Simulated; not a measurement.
# Sb2H2I2, CAM-B3LYP: a self-consistent calculation at fixed positions

Program: an electronic-structure code (development build), plane waves with its own PAW datasets. The cell is a known structure type with other elements put in, at an estimated volume. It was generated, and needn't be a real material.

## Input

Lengths are in Å, energies in eV and positions fractional. Keys for the starting density, mixing and convergence are left out.

```yaml
crystal:
  lattice:
    - [6.907461, 0.0, 0.0]
    - [0.373313, 5.443025, 3.587354]
    - [-1.075046, -0.926823, 3.587354]
  atoms:
    - { symbol: Sb, position: [0.75337, 0.51507, 0.61913] }
    - { symbol: Sb, position: [0.24663, 0.48493, 0.38087] }
    - { symbol: H, position: [0.09445, 0.25352, 0.92048] }
    - { symbol: H, position: [0.90555, 0.74648, 0.07952] }
    - { symbol: I, position: [0.63647, 0.20036, 0.21804] }
    - { symbol: I, position: [0.36353, 0.79964, 0.78196] }
kpoints:
  mp_grid: { grid: [2, 2, 3], shift: [0, 0, 0] }
magnetization:
  spin_polarized: false
scf:
  occupations: { method: fermi_dirac }
hamiltonian:
  pseudopotentials: { kind: paw }
  xc: cam_b3lyp
basis:
  ecutwfc: 420
```

## Result

The hybrid ran on the mesh above. Its free energy and density were then corrected to a 3×3×5 mesh, by adding the change that a BLYP run showed between the two meshes.

- Free energy: -28110.3138 eV per cell, -4685.0523 eV per atom (its zero depends on the PAW datasets)
- Valence electrons: 66
- k-points at the start of the run: 8
- Spin: not polarised

Electrons near each atom are the smooth valence density's integral over a sphere (radii in Å: Sb 1.40, H 0.66, I 1.40). The spheres may overlap, only waves up to 11 Å⁻¹ are summed, and the values aren't ionic charges.

| Atom | Electrons |
|---|---|
| Sb 1 | 12.80 |
| Sb 2 | 12.80 |
| H 3 | 0.52 |
| H 4 | 0.52 |
| I 5 | 15.12 |
| I 6 | 15.12 |

Long-wave Fourier components of the smooth valence density, as its integral over the cell times exp(-iG·r), in electrons:

| h k l | d, Å | Re | Im |
|---|---|---|---|
| 1 0 0 | 6.557 | -17.4 | 0.00 |
| 0 1 0 | 6.167 | -16.4 | 0.00 |
| 1 1 0 | 4.877 | 10.5 | 0.00 |
| 1 -1 0 | 4.186 | -20.7 | 0.00 |
| 1 0 -1 | 3.588 | -6.11 | 0.00 |
| 0 1 1 | 3.587 | -6.11 | 0.00 |
| 0 0 1 | 3.505 | -8.57 | 0.00 |
| 1 -1 -1 | 3.502 | -8.56 | 0.00 |
| 2 0 0 | 3.279 | -21.1 | 0.00 |
| 2 1 0 | 3.096 | -4.17 | 0.00 |
| 0 2 0 | 3.084 | -0.54 | 0.00 |
| 1 2 0 | 2.969 | 22.1 | 0.00 |
| 1 1 1 | 2.882 | 31.1 | 0.00 |
| 2 0 -1 | 2.881 | 31.1 | 0.00 |

This state isn't known to be the ground state.
